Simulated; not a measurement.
# Sb4Tb2, LDA: a self-consistent calculation at fixed positions

Program: an electronic-structure code (development build), plane waves with its own PAW datasets. The cell is a known structure type with other elements put in, at an estimated volume. It was generated, and needn't be a real material.

## Input

Lengths are in Å, energies in eV and positions fractional. Keys for the starting density, mixing and convergence are left out.

```yaml
crystal:
  lattice:
    - [4.73167068, 0.0, 0.0]
    - [0.0, 4.26624478, 0.0]
    - [-2.00395362, 0.0, 8.67315839]
  atoms:
    - { symbol: Sb, position: [0.0491, 0.25, 0.614] }
    - { symbol: Sb, position: [0.9509, 0.75, 0.386] }
    - { symbol: Tb, position: [0.4108, 0.25, 0.2901] }
    - { symbol: Tb, position: [0.5892, 0.75, 0.7099] }
    - { symbol: Sb, position: [0.8006, 0.25, 0.0156] }
    - { symbol: Sb, position: [0.1994, 0.75, 0.9844] }
kpoints:
  mp_grid: { grid: [4, 4, 2], shift: [0.5, 0.5, 0.0] }
magnetization:
  spin_polarized: false
scf:
  occupations: { method: gaussian, width: 0.0573 }
  lower_state_search: "off"
hamiltonian:
  pseudopotentials: { kind: paw }
  xc: lda
basis:
  ecutwfc: 420
```

## Result

- Free energy: -44804.5855 eV per cell, -7467.4309 eV per atom (its zero depends on the PAW datasets)
- Energy extrapolated to zero smearing: -44804.4574 eV per cell
- Valence electrons: 98
- k-points at the start of the run: 8
- Spin: not polarised

Electrons near each atom are the smooth valence density's integral over a sphere (radii in Å: Sb 1.40, Tb 1.40). The spheres may overlap, only waves up to 11 Å⁻¹ are summed, and the values aren't ionic charges.

| Atom | Electrons |
|---|---|
| Sb 1 | 13.15 |
| Sb 2 | 13.15 |
| Tb 3 | 16.84 |
| Tb 4 | 16.84 |
| Sb 5 | 13.10 |
| Sb 6 | 13.10 |

Long-wave Fourier components of the smooth valence density, as the integral over the cell of the density times exp(-iG·r), in electrons:

| h k l | d, Å | Re | Im |
|---|---|---|---|
| 0 0 1 | 8.673 | -2.05 | 0.00 |
| 1 0 0 | 4.610 | 4.22 | 0.00 |
| 1 0 -1 | 4.514 | 5.30 | 0.00 |
| 0 0 2 | 4.337 | -0.23 | 0.00 |
| 0 1 1 | 3.828 | -14.5 | 0.00 |
| 0 1 -1 | 3.828 | 14.5 | 0.00 |
| 1 0 1 | 3.737 | -10.6 | 0.00 |
| 1 0 -2 | 3.587 | 23.9 | 0.00 |
| 1 1 0 | 3.131 | -0.83 | 0.00 |
| 1 -1 0 | 3.131 | 0.83 | 0.00 |
| 1 1 -1 | 3.100 | -5.77 | 0.00 |
| 1 -1 -1 | 3.100 | 5.77 | 0.00 |
| 0 1 2 | 3.041 | -10.0 | 0.00 |
| 0 1 -2 | 3.041 | 10.0 | 0.00 |

This state isn't known to be the ground state. Spin polarisation was switched off, and a magnetic state may lie much lower.
